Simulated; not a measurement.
# Bi2CaC2Se8, a composed functional: a self-consistent calculation at fixed positions

Program: an electronic-structure code (development build), plane waves with its own PAW datasets. The cell is a known structure type with other elements put in, at an estimated volume. It was generated, and needn't be a real material.

## Input

Lengths are in Å, energies in eV and positions fractional. Keys for the starting density, mixing and convergence are left out.

```yaml
crystal:
  lattice:
    - [0.0, 4.591884, 0.0]
    - [4.590302, 0.0, 0.0]
    - [2.295151, 2.295942, -13.216479]
  atoms:
    - { symbol: Bi, position: [0.69085, 0.69085, 0.6183] }
    - { symbol: Bi, position: [0.30915, 0.30915, 0.3817] }
    - { symbol: Ca, position: [0.5, 0.5, 0.0] }
    - { symbol: C, position: [0.9107, 0.9107, 0.1786] }
    - { symbol: C, position: [0.0893, 0.0893, 0.8214] }
    - { symbol: Se, position: [0.2558, 0.7558, 0.4884] }
    - { symbol: Se, position: [0.7442, 0.2442, 0.5116] }
    - { symbol: Se, position: [0.6449, 0.9379, 0.1242] }
    - { symbol: Se, position: [0.2309, 0.9379, 0.1242] }
    - { symbol: Se, position: [0.3551, 0.0621, 0.8758] }
    - { symbol: Se, position: [0.7691, 0.0621, 0.8758] }
    - { symbol: Se, position: [0.8498, 0.8498, 0.3004] }
    - { symbol: Se, position: [0.1502, 0.1502, 0.6996] }
kpoints:
  mp_grid: { grid: [4, 4, 2], shift: [0.5, 0.5, 0.5] }
magnetization:
  spin_polarized: false
scf:
  occupations: { method: fermi_dirac, width: 0.0501 }
  lower_state_search: "off"
hamiltonian:
  pseudopotentials: { kind: paw }
  xc: { exchange: { slater: 0.36, rpw86: 0.64 }, correlation: lyp }
basis:
  ecutwfc: 420
```

## Result

- Free energy: -70418.6462 eV per cell, -5416.8189 eV per atom (its zero depends on the PAW datasets)
- Energy extrapolated to zero smearing: -70418.6246 eV per cell
- Valence electrons: 176
- k-points at the start of the run: 16
- Spin: not polarised

Electrons near each atom are the smooth valence density's integral over a sphere (radii in Å: Bi 1.40, Ca 1.40, C 1.06, Se 1.40). The spheres may overlap, only waves up to 11 Å⁻¹ are summed, and the values aren't ionic charges.

| Atom | Electrons |
|---|---|
| Bi 1 | 12.78 |
| Bi 2 | 12.78 |
| Ca 3 | 8.52 |
| C 4 | 5.76 |
| C 5 | 5.76 |
| Se 6 | 15.17 |
| Se 7 | 15.17 |
| Se 8 | 16.87 |
| Se 9 | 16.87 |
| Se 10 | 16.87 |
| Se 11 | 16.87 |
| Se 12 | 15.75 |
| Se 13 | 15.75 |

Long-wave Fourier components of the smooth valence density, as its integral over the cell times exp(-iG·r), in electrons:

| h k l | d, Å | Re | Im |
|---|---|---|---|
| 0 0 1 | 13.216 | -4.81 | 0.00 |
| 0 0 2 | 6.608 | 12.2 | 0.00 |
| 1 0 0 | 4.524 | -8.35 | 0.00 |
| 1 0 1 | 4.524 | -8.35 | 0.00 |
| 0 1 0 | 4.523 | 55.7 | 0.00 |
| 0 1 1 | 4.523 | 55.7 | 0.00 |
| 0 0 3 | 4.405 | -26.3 | 0.00 |
| 1 0 2 | 4.072 | -16.2 | 0.00 |
| 1 0 -1 | 4.072 | -16.2 | 0.00 |
| 0 1 2 | 4.071 | 3.53 | 0.00 |
| 0 1 -1 | 4.071 | 3.53 | 0.00 |
| 1 0 3 | 3.467 | -28.3 | 0.00 |
| 1 0 -2 | 3.467 | -28.3 | 0.00 |
| 0 1 3 | 3.466 | -41.6 | 0.00 |

This state isn't known to be the ground state.
